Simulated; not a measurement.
# ICsCl2, r2SCAN: a self-consistent calculation at fixed positions

Program: an electronic-structure code (development build), plane waves with its own PAW datasets. The cell is strained, with displaced atoms. It was generated, and needn't be a real material.

## Input

Lengths are in Å, energies in eV and positions fractional. Keys for the starting density, mixing and convergence are left out.

```yaml
crystal:
  lattice:
    - [5.291477, 0.004411, -0.008197]
    - [1.755691, 5.019958, -0.012819]
    - [1.745072, 1.239718, 4.871467]
  atoms:
    - { symbol: I, position: [0.558483, 0.431674, 0.539112] }
    - { symbol: Cs, position: [0.015712, 0.998614, 0.014492] }
    - { symbol: Cl, position: [0.282798, 0.329571, 0.260528] }
    - { symbol: Cl, position: [0.7382, 0.701823, 0.61289] }
kpoints:
  mp_grid: { grid: [4, 4, 4], shift: [0.0, 0.5, 0.0] }
magnetization:
  spin_polarized: false
scf:
  occupations: { method: cold, width: 0.0113 }
  lower_state_search: "off"
hamiltonian:
  pseudopotentials: { kind: paw }
  xc: r2scan
basis:
  ecutwfc: 500
```

## Result

- Free energy: -15384.7013 eV per cell, -3846.1753 eV per atom (its zero depends on the PAW datasets)
- Energy extrapolated to zero smearing: -15384.7013 eV per cell
- Valence electrons: 40
- k-points at the start of the run: 32
- Spin: not polarised

Electrons near each atom are the smooth valence density's integral over a sphere (radii in Å: I 1.40, Cs 1.40, Cl 1.28). The spheres may overlap, only waves up to 11 Å⁻¹ are summed, and the values aren't ionic charges.

| Atom | Electrons |
|---|---|
| I 1 | 15.26 |
| Cs 2 | 6.69 |
| Cl 3 | 6.25 |
| Cl 4 | 6.43 |

Long-wave Fourier components of the smooth valence density, as its integral over the cell times exp(-iG·r), in electrons:

| h k l | d, Å | Re | Im |
|---|---|---|---|
| 0 0 1 | 4.877 | -11.9 | 0.73 |
| 0 1 0 | 4.867 | -10.9 | -5.30 |
| 1 0 0 | 4.841 | -8.53 | 4.24 |
| 1 1 0 | 3.966 | 8.82 | 1.72 |
| 0 1 1 | 3.962 | 10.7 | 0.10 |
| 1 0 1 | 3.955 | 7.10 | -10.4 |
| 1 1 1 | 3.945 | 0.16 | 3.33 |
| 0 1 -1 | 3.088 | 17.5 | 3.21 |
| 1 0 -1 | 3.079 | 19.4 | -4.32 |
| 1 -1 0 | 3.068 | 17.1 | -7.32 |
| 1 1 -1 | 2.608 | -6.58 | -2.36 |
| 1 -1 1 | 2.599 | -3.31 | 6.53 |
| 1 -1 -1 | 2.595 | -8.64 | 5.79 |
| 1 2 1 | 2.591 | 11.7 | 2.13 |

This state isn't known to be the ground state.
